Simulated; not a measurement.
# PdPt3Hg2Se6, a composed functional: a self-consistent calculation at fixed positions

Program: an electronic-structure code (development build), plane waves with its own PAW datasets. The cell is a crystal's, with a point defect. It was generated, and needn't be a real material.

## Input

Lengths are in Å, energies in eV and positions fractional. Keys for the starting density, mixing and convergence are left out.

```yaml
crystal:
  lattice:
    - [7.487361, -0.014551, -0.029142]
    - [-0.014551, 7.59488, 0.042759]
    - [-0.021003, 0.030816, 5.391576]
  atoms:
    - { symbol: Pd, position: [0.009273, 0.990819, 0.052629] }
    - { symbol: Pt, position: [0.506624, 0.026699, 0.018876] }
    - { symbol: Pt, position: [0.004424, 0.511013, 0.057545] }
    - { symbol: Pt, position: [0.534611, 0.500109, 0.995203] }
    - { symbol: Hg, position: [0.322215, 0.680951, 0.354297] }
    - { symbol: Hg, position: [0.646598, 0.320278, 0.641572] }
    - { symbol: Se, position: [0.833993, 0.186659, 0.196272] }
    - { symbol: Se, position: [0.794505, 0.627608, 0.1918] }
    - { symbol: Se, position: [0.370599, 0.194474, 0.24283] }
    - { symbol: Se, position: [0.126577, 0.810029, 0.762346] }
    - { symbol: Se, position: [0.632213, 0.784447, 0.757092] }
    - { symbol: Se, position: [0.179915, 0.377, 0.764024] }
kpoints:
  mp_grid: { grid: [3, 3, 4], shift: [0.0, 0.0, 0.0] }
magnetization:
  spin_polarized: false
scf:
  occupations: { method: fermi_dirac, width: 0.0138 }
  lower_state_search: "off"
hamiltonian:
  pseudopotentials: { kind: paw }
  xc: { exchange: r2scan, correlation: pbesol }
basis:
  ecutwfc: 500
```

## Result

- Free energy: -105226.3414 eV per cell, -8768.8618 eV per atom (its zero depends on the PAW datasets)
- Energy extrapolated to zero smearing: -105226.3388 eV per cell
- Valence electrons: 208
- k-points at the start of the run: 19
- Spin: not polarised

Electrons near each atom are the smooth valence density's integral over a sphere (radii in Å: Pd 1.40, Pt 1.40, Hg 1.40, Se 1.40). The spheres may overlap, only waves up to 11 Å⁻¹ are summed, and the values aren't ionic charges.

| Atom | Electrons |
|---|---|
| Pd 1 | 17.47 |
| Pt 2 | 17.22 |
| Pt 3 | 17.54 |
| Pt 4 | 16.93 |
| Hg 5 | 18.43 |
| Hg 6 | 18.54 |
| Se 7 | 15.16 |
| Se 8 | 15.97 |
| Se 9 | 15.45 |
| Se 10 | 15.00 |
| Se 11 | 14.93 |
| Se 12 | 15.00 |

Long-wave Fourier components of the smooth valence density, as its integral over the cell times exp(-iG·r), in electrons:

| h k l | d, Å | Re | Im |
|---|---|---|---|
| 0 1 0 | 7.595 | -17.0 | 0.41 |
| 1 0 0 | 7.487 | -10.5 | 4.12 |
| 0 0 1 | 5.391 | 51.2 | -10.2 |
| 1 -1 0 | 5.342 | -6.75 | -10.9 |
| 1 1 0 | 5.322 | 10.4 | 5.00 |
| 0 1 1 | 4.420 | -1.03 | -5.18 |
| 1 0 -1 | 4.391 | 10.2 | 14.6 |
| 0 1 -1 | 4.373 | 14.8 | 3.42 |
| 1 0 1 | 4.359 | 16.1 | 4.64 |
| 1 -1 -1 | 3.821 | 14.2 | -11.9 |
| 0 2 0 | 3.797 | -5.73 | -7.42 |
| 1 1 1 | 3.792 | -24.7 | -2.00 |
| 1 1 -1 | 3.783 | -11.4 | -3.30 |
| 1 -1 1 | 3.769 | 6.81 | 0.52 |

This state isn't known to be the ground state.
